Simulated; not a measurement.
# TmB2Ru3, RPBE: a self-consistent calculation at fixed positions

Program: an electronic-structure code (development build), plane waves with its own PAW datasets. The cell is a known structure type with other elements put in, at an estimated volume. It was generated, and needn't be a real material.

## Input

Lengths are in Å, energies in eV and positions fractional. Keys for the starting density, mixing and convergence are left out.

```yaml
crystal:
  lattice:
    - [2.74607, 4.756328, 0.0]
    - [-2.74607, 4.756328, 0.0]
    - [0.0, 0.0, 3.031428]
  atoms:
    - { symbol: Tm, position: [0.0, 0.0, 0.0] }
    - { symbol: B, position: [0.3333, 0.3334, 0.0] }
    - { symbol: B, position: [0.6666, 0.6667, 0.0] }
    - { symbol: Ru, position: [0.5, 0.5, 0.5] }
    - { symbol: Ru, position: [0.5, 0.0, 0.5] }
    - { symbol: Ru, position: [0.0, 0.5, 0.5] }
kpoints:
  mp_grid: { grid: [4, 4, 6], shift: [0.0, 0.0, 0.5] }
magnetization:
  spin_polarized: false
scf:
  occupations: { method: fermi_dirac }
  lower_state_search: "off"
hamiltonian:
  pseudopotentials: { kind: paw }
  xc: rpbe
basis:
  ecutwfc: 420
```

## Result

- Free energy: -30897.4947 eV per cell, -5149.5825 eV per atom (its zero depends on the PAW datasets)
- Energy extrapolated to zero smearing: -30897.2639 eV per cell
- Valence electrons: 77
- k-points at the start of the run: 21
- Spin: not polarised

Electrons near each atom are the smooth valence density's integral over a sphere (radii in Å: Tm 1.40, B 1.15, Ru 1.40). The spheres may overlap, only waves up to 11 Å⁻¹ are summed, and the values aren't ionic charges.

| Atom | Electrons |
|---|---|
| Tm 1 | 20.92 |
| B 2 | 3.14 |
| B 3 | 3.14 |
| Ru 4 | 15.51 |
| Ru 5 | 15.51 |
| Ru 6 | 15.51 |

Long-wave Fourier components of the smooth valence density, as its integral over the cell times exp(-iG·r), in electrons:

| h k l | d, Å | Re | Im |
|---|---|---|---|
| 0 1 0 | 4.756 | 4.16 | 0.00 |
| 1 0 0 | 4.756 | 4.16 | 0.00 |
| 1 1 0 | 4.756 | 4.17 | 0.00 |
| 0 0 1 | 3.031 | -10.5 | 0.00 |
| 1 -1 0 | 2.746 | 8.26 | 0.00 |
| 1 2 0 | 2.746 | 8.26 | 0.00 |
| 2 1 0 | 2.746 | 8.26 | 0.00 |
| 0 1 1 | 2.556 | 21.3 | 0.00 |
| 0 1 -1 | 2.556 | 21.3 | 0.00 |
| 1 0 1 | 2.556 | 21.3 | 0.00 |
| 1 0 -1 | 2.556 | 21.3 | 0.00 |
| 1 1 1 | 2.556 | 21.3 | 0.00 |
| 1 1 -1 | 2.556 | 21.3 | 0.00 |
| 0 2 0 | 2.378 | 34.9 | 0.00 |

This state isn't known to be the ground state.
